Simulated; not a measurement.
# Ni8Ce2Cd2, PBE: a self-consistent calculation at fixed positions

Program: an electronic-structure code (development build), plane waves with its own PAW datasets. The cell matches entry 7222711 of the Crystallography Open Database, at 0.980 times its volume per atom.

## Input

Lengths are in Å, energies in eV and positions fractional. Keys for the starting density, mixing and convergence are left out.

```yaml
crystal:
  lattice:
    - [3.51039764, 7.02079528, 3.51039764]
    - [3.51039764, 0.0, 3.51039764]
    - [-3.51039764, 0.0, 3.51039764]
  atoms:
    - { symbol: Ni, position: [0.12567, 0.62567, 0.5] }
    - { symbol: Ni, position: [0.62567, 0.62567, 0.0] }
    - { symbol: Ni, position: [0.37433, 0.62567, 0.74866] }
    - { symbol: Ni, position: [0.87433, 0.62567, 0.24866] }
    - { symbol: Ni, position: [0.37433, 0.62567, 0.25134] }
    - { symbol: Ni, position: [0.87433, 0.62567, 0.75134] }
    - { symbol: Ni, position: [0.12567, 0.12299, 0.5] }
    - { symbol: Ni, position: [0.62567, 0.12299, 0.0] }
    - { symbol: Ce, position: [0.25, 0.25, 0.0] }
    - { symbol: Ce, position: [0.75, 0.25, 0.5] }
    - { symbol: Cd, position: [0.0, 0.0, 0.0] }
    - { symbol: Cd, position: [0.5, 0.0, 0.5] }
kpoints:
  mp_grid: { grid: [3, 5, 4], shift: [0.0, 0.0, 0.0] }
magnetization:
  spin_polarized: true
scf:
  occupations: { method: fermi_dirac, width: 0.0301 }
hamiltonian:
  pseudopotentials: { kind: paw }
  xc: pbe
basis:
  ecutwfc: 420
```

## Result

- Free energy: -76382.0053 eV per cell, -6365.1671 eV per atom (its zero depends on the PAW datasets)
- Energy extrapolated to zero smearing: -76381.9947 eV per cell
- Valence electrons: 208
- k-points at the start of the run: 24
- Spin: collinear, with every site's spin moment under 0.01 μB

Electrons near each atom are the smooth valence density's integral over a sphere (radii in Å: Ni 1.38, Ce 1.40, Cd 1.40). The spheres may overlap, only waves up to 11 Å⁻¹ are summed, and the values aren't ionic charges.

| Atom | Electrons |
|---|---|
| Ni 1 | 17.87 |
| Ni 2 | 17.87 |
| Ni 3 | 17.87 |
| Ni 4 | 17.87 |
| Ni 5 | 17.87 |
| Ni 6 | 17.87 |
| Ni 7 | 17.87 |
| Ni 8 | 17.87 |
| Ce 9 | 9.40 |
| Ce 10 | 9.40 |
| Cd 11 | 18.82 |
| Cd 12 | 18.82 |

Long-wave Fourier components of the smooth valence density, as the integral over the cell of the density times exp(-iG·r), in electrons:

| h k l | d, Å | Re | Im |
|---|---|---|---|
| 2 1 0 | 4.053 | -11.1 | -30.1 |
| 0 1 0 | 4.053 | -11.1 | 30.1 |
| 1 0 1 | 4.053 | -11.1 | 30.1 |
| 1 0 -1 | 4.053 | -11.1 | 30.1 |
| 1 1 1 | 3.510 | 17.0 | 0.00 |
| 1 1 -1 | 3.510 | 17.0 | 0.00 |
| 2 0 0 | 3.510 | 17.0 | 0.00 |
| 0 0 2 | 2.482 | 29.2 | 0.00 |
| 1 -1 1 | 2.482 | 29.2 | 0.00 |
| 1 -1 -1 | 2.482 | 29.2 | 0.00 |
| 2 2 0 | 2.482 | 29.2 | 0.00 |
| 3 1 1 | 2.482 | 29.2 | 0.00 |
| 3 1 -1 | 2.482 | 29.2 | 0.00 |
| 3 2 1 | 2.117 | 50.8 | -34.5 |

This state isn't known to be the ground state. An open f shell has many self-consistent states, and a run often ends in a higher one.
